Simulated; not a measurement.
# I4Bi2Ag2, PBE: a self-consistent calculation at fixed positions

Program: an electronic-structure code (development build), plane waves with its own PAW datasets. The cell is a known structure type with other elements put in, at an estimated volume. It was generated, and needn't be a real material.

## Input

Lengths are in Å, energies in eV and positions fractional. Keys for the starting density, mixing and convergence are left out.

```yaml
crystal:
  lattice:
    - [-4.170578, 4.170578, 3.830531]
    - [4.170578, -4.170578, 3.830531]
    - [4.170578, 4.170578, -3.830531]
  atoms:
    - { symbol: I, position: [0.682, 0.182, 0.864] }
    - { symbol: I, position: [0.182, 0.318, 0.5] }
    - { symbol: I, position: [0.318, 0.818, 0.136] }
    - { symbol: I, position: [0.818, 0.682, 0.5] }
    - { symbol: Bi, position: [0.25, 0.25, 0.0] }
    - { symbol: Bi, position: [0.75, 0.75, 0.0] }
    - { symbol: Ag, position: [0.25, 0.75, 0.5] }
    - { symbol: Ag, position: [0.75, 0.25, 0.5] }
kpoints:
  mp_grid: { grid: [3, 3, 3], shift: [0.5, 0.5, 0.5] }
magnetization:
  spin_polarized: false
scf:
  occupations: { method: fermi_dirac }
  lower_state_search: "off"
hamiltonian:
  pseudopotentials: { kind: paw }
  xc: pbe
basis:
  ecutwfc: 420
```

## Result

- Free energy: -70025.5677 eV per cell, -8753.1960 eV per atom (its zero depends on the PAW datasets)
- Energy extrapolated to zero smearing: -70025.4988 eV per cell
- Valence electrons: 136
- k-points at the start of the run: 6
- Spin: not polarised

Electrons near each atom are the smooth valence density's integral over a sphere (radii in Å: I 1.40, Bi 1.40, Ag 1.40). The spheres may overlap, only waves up to 11 Å⁻¹ are summed, and the values aren't ionic charges.

| Atom | Electrons |
|---|---|
| I 1 | 15.03 |
| I 2 | 15.03 |
| I 3 | 15.03 |
| I 4 | 15.03 |
| Bi 5 | 12.58 |
| Bi 6 | 12.58 |
| Ag 7 | 17.95 |
| Ag 8 | 17.95 |

Long-wave Fourier components of the smooth valence density, as its integral over the cell times exp(-iG·r), in electrons:

| h k l | d, Å | Re | Im |
|---|---|---|---|
| 0 0 1 | 5.898 | -19.2 | 0.00 |
| 1 -1 0 | 5.898 | -19.2 | 0.00 |
| 1 -1 1 | 4.171 | 17.7 | 0.00 |
| 1 -1 -1 | 4.171 | 17.7 | 0.00 |
| 1 1 -1 | 3.830 | -0.23 | 0.00 |
| 1 -2 0 | 3.354 | -30.3 | 0.00 |
| 0 1 1 | 3.354 | 30.3 | 0.00 |
| 1 0 1 | 3.354 | -30.3 | 0.00 |
| 1 0 -2 | 3.354 | 30.3 | 0.00 |
| 1 -2 1 | 3.354 | 30.3 | 0.00 |
| 2 -1 0 | 3.354 | 30.3 | 0.00 |
| 2 -1 -1 | 3.354 | -30.3 | 0.00 |
| 0 1 -2 | 3.354 | -30.3 | 0.00 |
| 0 2 -1 | 3.212 | 2.44 | 0.00 |

This state isn't known to be the ground state.
